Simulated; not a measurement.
# Au2Sn2Y2, PBE: a self-consistent calculation at fixed positions

Program: an electronic-structure code (development build), plane waves with its own PAW datasets. The cell is a known structure type with other elements put in, then strained and with its atoms displaced. It was generated, and needn't be a real material.

## Input

Lengths are in Å, energies in eV and positions fractional. Keys for the starting density, mixing and convergence are left out.

```yaml
crystal:
  lattice:
    - [-2.607204, 3.840068, 3.989953]
    - [4.688467, -0.224004, -0.100075]
    - [2.254052, 3.560202, -3.938946]
  atoms:
    - { symbol: Au, position: [0.94263, 0.689668, 0.508414] }
    - { symbol: Au, position: [0.559628, 0.735485, 0.112237] }
    - { symbol: Sn, position: [0.331799, 0.04982, 0.274068] }
    - { symbol: Sn, position: [0.716874, 0.068987, 0.684184] }
    - { symbol: "Y", position: [0.300774, 0.333165, 0.706284] }
    - { symbol: "Y", position: [0.828899, 0.341122, 0.163663] }
kpoints:
  mp_grid: { grid: [4, 5, 4], shift: [0.5, 0.5, 0.5] }
magnetization:
  spin_polarized: false
scf:
  occupations: { method: gaussian, width: 0.1025 }
  lower_state_search: "off"
hamiltonian:
  pseudopotentials: { kind: paw }
  xc: pbe
basis:
  ecutwfc: 420
```

## Result

- Free energy: -46046.2426 eV per cell, -7674.3738 eV per atom (its zero depends on the PAW datasets)
- Energy extrapolated to zero smearing: -46046.2317 eV per cell
- Valence electrons: 88
- k-points at the start of the run: 40
- Spin: not polarised

Electrons near each atom are the smooth valence density's integral over a sphere (radii in Å: Au 1.40, Sn 1.40, Y 1.40). The spheres may overlap, only waves up to 11 Å⁻¹ are summed, and the values aren't ionic charges.

| Atom | Electrons |
|---|---|
| Au 1 | 18.12 |
| Au 2 | 18.12 |
| Sn 3 | 12.58 |
| Sn 4 | 12.66 |
| Y 5 | 8.86 |
| Y 6 | 9.09 |

Long-wave Fourier components of the smooth valence density, as the integral over the cell of the density times exp(-iG·r), in electrons:

| h k l | d, Å | Re | Im |
|---|---|---|---|
| 1 0 0 | 5.396 | -6.62 | 12.4 |
| 0 0 1 | 5.337 | -8.15 | -9.61 |
| 1 -1 0 | 4.126 | -2.09 | -2.49 |
| 1 -1 -1 | 4.087 | 12.5 | 17.0 |
| 0 1 0 | 3.937 | 4.92 | 8.49 |
| 1 0 -1 | 3.912 | -16.6 | -6.22 |
| 0 1 1 | 3.786 | 8.05 | -2.23 |
| 1 0 1 | 3.687 | -21.9 | 8.29 |
| 2 -1 -1 | 2.902 | -15.2 | -2.43 |
| 2 -1 0 | 2.867 | -18.3 | -28.2 |
| 1 -1 1 | 2.797 | -5.11 | 19.3 |
| 0 1 -1 | 2.779 | -8.79 | -0.62 |
| 1 -1 -2 | 2.760 | -11.9 | -6.63 |
| 2 0 0 | 2.698 | -1.19 | 9.64 |

This state isn't known to be the ground state.
